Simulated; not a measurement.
# Ba2Fe4Se6, a composed functional: a self-consistent calculation at fixed positions

Program: an electronic-structure code (development build), plane waves with its own PAW datasets. The cell is a known structure type with other elements put in, at an estimated volume. It was generated, and needn't be a real material.

## Input

Lengths are in Å, energies in eV and positions fractional. Keys for the starting density, mixing and convergence are left out.

```yaml
crystal:
  lattice:
    - [4.504781, 5.753873, 0.0]
    - [4.504781, -5.753873, 0.0]
    - [0.0, 0.0, -5.422047]
  atoms:
    - { symbol: Ba, position: [0.6859, 0.3141, 0.75] }
    - { symbol: Ba, position: [0.3141, 0.6859, 0.25] }
    - { symbol: Fe, position: [0.8464, 0.8464, 0.0] }
    - { symbol: Fe, position: [0.1536, 0.1536, 0.5] }
    - { symbol: Fe, position: [0.1536, 0.1536, 0.0] }
    - { symbol: Fe, position: [0.8464, 0.8464, 0.5] }
    - { symbol: Se, position: [0.5842, 0.8306, 0.75] }
    - { symbol: Se, position: [0.4158, 0.1694, 0.25] }
    - { symbol: Se, position: [0.8306, 0.5842, 0.25] }
    - { symbol: Se, position: [0.1694, 0.4158, 0.75] }
    - { symbol: Se, position: [0.1147, 0.8853, 0.75] }
    - { symbol: Se, position: [0.8853, 0.1147, 0.25] }
kpoints:
  mp_grid: { grid: [3, 3, 4], shift: [0.0, 0.0, 0.5] }
magnetization:
  spin_polarized: false
scf:
  occupations: { method: cold, width: 0.0248 }
  lower_state_search: "off"
hamiltonian:
  pseudopotentials: { kind: paw }
  xc: { exchange: rpbe, correlation: pbe }
basis:
  ecutwfc: 420
```

## Result

- Free energy: -62718.7231 eV per cell, -5226.5603 eV per atom (its zero depends on the PAW datasets)
- Energy extrapolated to zero smearing: -62718.7220 eV per cell
- Valence electrons: 180
- k-points at the start of the run: 8
- Spin: not polarised

Electrons near each atom are the smooth valence density's integral over a sphere (radii in Å: Ba 1.40, Fe 1.40, Se 1.40). The spheres may overlap, only waves up to 11 Å⁻¹ are summed, and the values aren't ionic charges.

| Atom | Electrons |
|---|---|
| Ba 1 | 7.31 |
| Ba 2 | 7.31 |
| Fe 3 | 15.97 |
| Fe 4 | 15.97 |
| Fe 5 | 15.97 |
| Fe 6 | 15.97 |
| Se 7 | 15.15 |
| Se 8 | 15.15 |
| Se 9 | 15.15 |
| Se 10 | 15.15 |
| Se 11 | 15.31 |
| Se 12 | 15.31 |

Long-wave Fourier components of the smooth valence density, as its integral over the cell times exp(-iG·r), in electrons:

| h k l | d, Å | Re | Im |
|---|---|---|---|
| 0 1 0 | 7.094 | 38.8 | 0.00 |
| 1 0 0 | 7.094 | 38.8 | 0.00 |
| 1 -1 0 | 5.754 | 53.0 | 0.00 |
| 1 1 0 | 4.505 | -26.9 | 0.00 |
| 0 1 1 | 4.308 | -16.6 | 0.00 |
| 0 1 -1 | 4.308 | 16.6 | 0.00 |
| 1 0 1 | 4.308 | 16.6 | 0.00 |
| 1 0 -1 | 4.308 | -16.6 | 0.00 |
| 1 -1 1 | 3.946 | -18.3 | 0.00 |
| 1 -1 -1 | 3.946 | 18.3 | 0.00 |
| 0 2 0 | 3.547 | -21.4 | 0.00 |
| 2 0 0 | 3.547 | -21.4 | 0.00 |
| 1 -2 0 | 3.529 | 31.9 | 0.00 |
| 2 -1 0 | 3.529 | 31.9 | 0.00 |

This state isn't known to be the ground state.
